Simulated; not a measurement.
# OH2, r2SCAN: a self-consistent calculation at fixed positions

Program: an electronic-structure code (development build), plane waves with its own PAW datasets. The system is an isolated atom, molecule or cluster in a periodic box.

## Input

Lengths are in Å, energies in eV and positions fractional. Keys for the starting density, mixing and convergence are left out.

```yaml
crystal:
  lattice:
    - [9.73906, 0.0, 0.0]
    - [0.0, 9.715606, 0.0]
    - [0.0, 0.0, 10.300361]
  atoms:
    - { symbol: O, position: [0.539909374, 0.507242522, 0.484804893] }
    - { symbol: H, position: [0.460090626, 0.538798681, 0.435018752] }
    - { symbol: H, position: [0.513298448, 0.461201319, 0.564981248] }
kpoints:
  mp_grid: { grid: [1, 1, 1], shift: [0.0, 0.0, 0.0] }
magnetization:
  spin_polarized: false
scf:
  occupations: { method: cold, width: 0.024 }
  lower_state_search: "off"
hamiltonian:
  pseudopotentials: { kind: paw }
  xc: r2scan
basis:
  ecutwfc: 500
```

## Result

- Free energy: -600.3116 eV per cell, -200.1039 eV per atom (its zero depends on the PAW datasets)
- Energy extrapolated to zero smearing: -600.3116 eV per cell
- Valence electrons: 8
- k-points at the start of the run: 1
- Spin: not polarised

Electrons near each atom are the smooth valence density's integral over a sphere (radii in Å: O 0.95, H 0.66). The spheres may overlap, only waves up to 11 Å⁻¹ are summed, and the values aren't ionic charges.

| Atom | Electrons |
|---|---|
| O 1 | 5.96 |
| H 2 | 1.01 |
| H 3 | 1.03 |

Long-wave Fourier components of the smooth valence density, as its integral over the cell times exp(-iG·r), in electrons:

| h k l | d, Å | Re | Im |
|---|---|---|---|
| 0 0 1 | 10.300 | -7.61 | -0.61 |
| 1 0 0 | 9.739 | -7.48 | 1.48 |
| 0 1 0 | 9.716 | -7.64 | 0.29 |
| 1 0 1 | 7.077 | 7.21 | -0.87 |
| 1 0 -1 | 7.077 | 7.04 | -2.00 |
| 0 1 1 | 7.068 | 7.39 | 0.31 |
| 0 1 -1 | 7.068 | 7.18 | -0.87 |
| 1 1 0 | 6.878 | 7.12 | -1.69 |
| 1 -1 0 | 6.878 | 7.19 | -1.16 |
| 1 1 1 | 5.720 | -6.96 | 1.09 |
| 1 1 -1 | 5.720 | -6.61 | 2.19 |
| 1 -1 1 | 5.720 | -6.83 | 0.58 |
| 1 -1 -1 | 5.720 | -6.87 | 1.66 |
| 0 0 2 | 5.150 | 6.59 | 1.11 |

This state isn't known to be the ground state.
